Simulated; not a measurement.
# Se2Rb4O6, a composed functional: a self-consistent calculation at fixed positions

Program: an electronic-structure code (development build), plane waves with its own PAW datasets. The cell is a known structure type with other elements put in, at an estimated volume. It was generated, and needn't be a real material.

## Input

Lengths are in Å, energies in eV and positions fractional. Keys for the starting density, mixing and convergence are left out.

```yaml
crystal:
  lattice:
    - [0.0, 6.46162, 0.0]
    - [5.604059, -3.23081, 0.0]
    - [0.0, 0.0, -7.468755]
  atoms:
    - { symbol: Se, position: [0.34, 0.68, 0.648] }
    - { symbol: Se, position: [0.66, 0.32, 0.352] }
    - { symbol: Rb, position: [0.666, 0.332, 0.875] }
    - { symbol: Rb, position: [0.334, 0.668, 0.125] }
    - { symbol: O, position: [0.766, 0.532, 0.546] }
    - { symbol: O, position: [0.234, 0.468, 0.454] }
    - { symbol: Rb, position: [0.0, 0.0, 0.5] }
    - { symbol: Rb, position: [0.0, 0.0, 0.0] }
    - { symbol: O, position: [0.19, 0.81, 0.781] }
    - { symbol: O, position: [0.38, 0.19, 0.219] }
    - { symbol: O, position: [0.81, 0.19, 0.219] }
    - { symbol: O, position: [0.62, 0.81, 0.781] }
kpoints:
  mp_grid: { grid: [3, 3, 3], shift: [0.0, 0.5, 0.5] }
magnetization:
  spin_polarized: false
scf:
  occupations: { method: fermi_dirac }
  lower_state_search: "off"
hamiltonian:
  pseudopotentials: { kind: paw }
  xc: { exchange: { pbe: 0.86, rpw86: 0.14 }, correlation: vwn5 }
basis:
  ecutwfc: 420
```

## Result

- Free energy: -27738.2018 eV per cell, -2311.5168 eV per atom (its zero depends on the PAW datasets)
- Energy extrapolated to zero smearing: -27738.0473 eV per cell
- Valence electrons: 104
- k-points at the start of the run: 10
- Spin: not polarised

Electrons near each atom are the smooth valence density's integral over a sphere (radii in Å: Se 1.40, Rb 1.40, O 0.95). The spheres may overlap, only waves up to 11 Å⁻¹ are summed, and the values aren't ionic charges.

| Atom | Electrons |
|---|---|
| Se 1 | 15.58 |
| Se 2 | 15.58 |
| Rb 3 | 7.46 |
| Rb 4 | 7.46 |
| O 5 | 5.56 |
| O 6 | 5.56 |
| Rb 7 | 7.50 |
| Rb 8 | 7.51 |
| O 9 | 5.60 |
| O 10 | 5.60 |
| O 11 | 5.60 |
| O 12 | 5.60 |

Long-wave Fourier components of the smooth valence density, as the integral over the cell of the density times exp(-iG·r), in electrons:

| h k l | d, Å | Re | Im |
|---|---|---|---|
| 0 0 1 | 7.469 | -13.6 | 0.00 |
| 0 1 0 | 5.604 | -7.44 | 0.00 |
| 1 0 0 | 5.598 | -11.0 | 0.00 |
| 1 -1 0 | 5.598 | -11.0 | 0.00 |
| 0 1 1 | 4.482 | -17.8 | 0.00 |
| 0 1 -1 | 4.482 | 46.1 | 0.00 |
| 1 0 1 | 4.479 | 11.5 | 0.00 |
| 1 0 -1 | 4.479 | -7.43 | 0.00 |
| 1 -1 1 | 4.479 | -7.43 | 0.00 |
| 1 -1 -1 | 4.479 | 11.5 | 0.00 |
| 0 0 2 | 3.734 | -6.48 | 0.00 |
| 1 1 0 | 3.234 | 38.5 | 0.00 |
| 1 -2 0 | 3.234 | 38.5 | 0.00 |
| 2 -1 0 | 3.231 | 32.9 | 0.00 |

This state isn't known to be the ground state.
